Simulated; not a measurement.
# F6Cs2Cu, BLYP +U: a self-consistent calculation at fixed positions

Program: an electronic-structure code (development build), plane waves with its own PAW datasets. The cell is strained, with displaced atoms. It was generated, and needn't be a real material.

## Input

Lengths are in Å, energies in eV and positions fractional. Keys for the starting density, mixing and convergence are left out.

```yaml
crystal:
  lattice:
    - [-3.166121, 3.102838, 4.407585]
    - [3.159818, -3.162093, 4.445053]
    - [3.155625, 3.151597, -4.449513]
  atoms:
    - { symbol: F, position: [0.191392, 0.181615, 0.987208] }
    - { symbol: F, position: [0.791558, 0.785454, 0.00409] }
    - { symbol: F, position: [0.174692, 0.168854, 0.369075] }
    - { symbol: F, position: [0.201902, 0.792229, 0.979442] }
    - { symbol: F, position: [0.819747, 0.808479, 0.648026] }
    - { symbol: F, position: [0.776379, 0.169908, 0.958764] }
    - { symbol: Cs, position: [0.735624, 0.274199, 0.480298] }
    - { symbol: Cs, position: [0.248114, 0.718756, 0.469642] }
    - { symbol: Cu, position: [0.026327, 0.025664, 0.021472] }
kpoints:
  mp_grid: { grid: [4, 4, 4], shift: [0.0, 0.0, 0.0] }
magnetization:
  spin_polarized: true
scf:
  occupations: { method: fermi_dirac, width: 0.1476 }
hamiltonian:
  pseudopotentials: { kind: paw }
  xc: blyp
  hubbard:
    projectors: all-electron-ortho-atomic
    sites:
      - { species: Cu, l: d, u_eff: 5.62 }
      - { species: F, l: p, u_eff: 0.0 }
    v: [{ species: [Cu, F], l: [d, p], v: 0.26, r_cut: 1.878 }]
basis:
  ecutwfc: 420
```

## Result

- Free energy: -22874.4690 eV per cell, -2541.6077 eV per atom (its zero depends on the PAW datasets)
- Energy extrapolated to zero smearing: -22874.4446 eV per cell
- Valence electrons: 79
- k-points at the start of the run: 36
- Spin: collinear
- Total spin moment of the cell: about 1.0 μB

Electrons near each atom are the smooth valence density's integral over a sphere (radii in Å: F 0.96, Cs 1.40, Cu 1.40). The spheres may overlap, only waves up to 11 Å⁻¹ are summed, and the values aren't ionic charges. The spin moments are the program's own, from other spheres that don't overlap.

| Atom | Electrons | Spin moment, μB |
|---|---|---|
| F 1 | 6.87 | 0.12 |
| F 2 | 6.63 | 0.09 |
| F 3 | 6.87 | -0.01 |
| F 4 | 6.68 | 0.15 |
| F 5 | 6.75 | -0.01 |
| F 6 | 6.70 | 0.14 |
| Cs 7 | 6.69 | 0.00 |
| Cs 8 | 6.68 | 0.00 |
| Cu 9 | 22.76 | 0.46 |

Long-wave Fourier components of the smooth valence density, as its integral over the cell times exp(-iG·r), in electrons:

| h k l | d, Å | Re | Im |
|---|---|---|---|
| 1 0 -1 | 5.145 | 30.1 | -0.56 |
| 0 1 -1 | 5.140 | 31.4 | 0.06 |
| 0 1 0 | 5.138 | 29.0 | -1.22 |
| 1 0 0 | 5.076 | 28.8 | -2.16 |
| 1 -1 0 | 4.451 | 20.8 | -1.14 |
| 0 0 1 | 4.436 | 22.8 | -0.59 |
| 1 1 -1 | 4.426 | 20.1 | -1.89 |
| 1 -1 -1 | 3.158 | 16.1 | 2.31 |
| 0 2 -1 | 3.152 | 13.7 | -3.27 |
| 1 1 -2 | 3.150 | 15.0 | -7.05 |
| 1 -1 1 | 3.127 | 15.4 | -1.68 |
| 2 0 -1 | 3.125 | 12.7 | -2.38 |
| 1 1 0 | 3.117 | 15.1 | -4.10 |
| 1 -2 0 | 2.693 | 14.0 | 2.57 |

This state isn't known to be the ground state.
